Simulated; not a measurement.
# Mg8Li8N7, a composed functional: a self-consistent calculation at fixed positions

Program: an electronic-structure code (development build), plane waves with its own PAW datasets. The cell is a crystal's, with a point defect. It was generated, and needn't be a real material.

## Input

Lengths are in Å, energies in eV and positions fractional. Keys for the starting density, mixing and convergence are left out.

```yaml
crystal:
  lattice:
    - [6.828096, 0.056137, -0.268519]
    - [0.055002, 6.750921, -0.066236]
    - [-0.188084, -0.047353, 4.914416]
  atoms:
    - { symbol: Mg, position: [0.143727, 0.138621, 0.030049] }
    - { symbol: Mg, position: [0.147787, 0.62286, 0.009354] }
    - { symbol: Mg, position: [0.370123, 0.363055, 0.533696] }
    - { symbol: Mg, position: [0.342987, 0.877602, 0.487075] }
    - { symbol: Mg, position: [0.643571, 0.118106, 0.46469] }
    - { symbol: Mg, position: [0.660539, 0.642993, 0.492421] }
    - { symbol: Mg, position: [0.857754, 0.364128, 0.951435] }
    - { symbol: Mg, position: [0.848644, 0.880188, 0.989148] }
    - { symbol: Li, position: [0.092442, 0.148557, 0.512258] }
    - { symbol: Li, position: [0.070982, 0.61857, 0.500793] }
    - { symbol: Li, position: [0.39796, 0.392541, 0.026798] }
    - { symbol: Li, position: [0.425294, 0.873354, 0.057565] }
    - { symbol: Li, position: [0.595326, 0.146926, 0.986661] }
    - { symbol: Li, position: [0.606738, 0.627451, 0.991195] }
    - { symbol: Li, position: [0.896623, 0.376723, 0.45213] }
    - { symbol: Li, position: [0.92077, 0.90002, 0.467565] }
    - { symbol: "N", position: [0.370198, 0.107713, 0.271995] }
    - { symbol: "N", position: [0.113272, 0.359442, 0.810138] }
    - { symbol: "N", position: [0.115484, 0.86547, 0.751937] }
    - { symbol: "N", position: [0.854898, 0.093869, 0.257249] }
    - { symbol: "N", position: [0.887011, 0.612921, 0.243422] }
    - { symbol: "N", position: [0.623328, 0.381074, 0.719396] }
    - { symbol: "N", position: [0.638005, 0.870933, 0.704629] }
kpoints:
  mp_grid: { grid: [3, 3, 4], shift: [0.0, 0.0, 0.5] }
magnetization:
  spin_polarized: false
scf:
  occupations: { method: fermi_dirac }
  lower_state_search: "off"
hamiltonian:
  pseudopotentials: { kind: paw }
  xc: { exchange: rpbe, correlation: none }
basis:
  ecutwfc: 420
```

## Result

- Free energy: -19596.0100 eV per cell, -852.0004 eV per atom (its zero depends on the PAW datasets)
- Energy extrapolated to zero smearing: -19595.9406 eV per cell
- Valence electrons: 139
- k-points at the start of the run: 18
- Spin: not polarised

Electrons near each atom are the smooth valence density's integral over a sphere (radii in Å: Mg 1.40, Li 1.40, N 1.02). The spheres may overlap, only waves up to 11 Å⁻¹ are summed, and the values aren't ionic charges.

| Atom | Electrons |
|---|---|
| Mg 1 | 10.12 |
| Mg 2 | 9.61 |
| Mg 3 | 9.69 |
| Mg 4 | 9.71 |
| Mg 5 | 10.21 |
| Mg 6 | 9.92 |
| Mg 7 | 10.03 |
| Mg 8 | 9.98 |
| Li 9 | 3.65 |
| Li 10 | 4.11 |
| Li 11 | 3.30 |
| Li 12 | 3.42 |
| Li 13 | 3.44 |
| Li 14 | 3.40 |
| Li 15 | 3.71 |
| Li 16 | 4.48 |
| N 17 | 5.07 |
| N 18 | 5.04 |
| N 19 | 4.90 |
| N 20 | 5.08 |
| N 21 | 4.99 |
| N 22 | 5.03 |
| N 23 | 5.01 |

Long-wave Fourier components of the smooth valence density, as its integral over the cell times exp(-iG·r), in electrons:

| h k l | d, Å | Re | Im |
|---|---|---|---|
| 1 0 0 | 6.812 | 4.59 | 5.41 |
| 0 1 0 | 6.749 | 5.04 | -3.74 |
| 0 0 1 | 4.903 | -1.30 | 1.77 |
| 1 1 0 | 4.832 | -6.41 | 1.10 |
| 1 -1 0 | 4.758 | 0.47 | -3.34 |
| 1 0 -1 | 4.133 | 25.7 | -1.37 |
| 0 1 -1 | 4.002 | -2.93 | 6.04 |
| 0 1 1 | 3.932 | -4.26 | -9.63 |
| 1 0 1 | 3.841 | 26.9 | -3.79 |
| 1 1 -1 | 3.565 | 0.15 | -4.42 |
| 1 -1 -1 | 3.487 | 3.09 | 2.43 |
| 2 0 0 | 3.406 | -9.76 | -3.80 |
| 0 2 0 | 3.375 | -1.63 | 4.30 |
| 1 -1 1 | 3.347 | -2.80 | 7.65 |

This state isn't known to be the ground state.
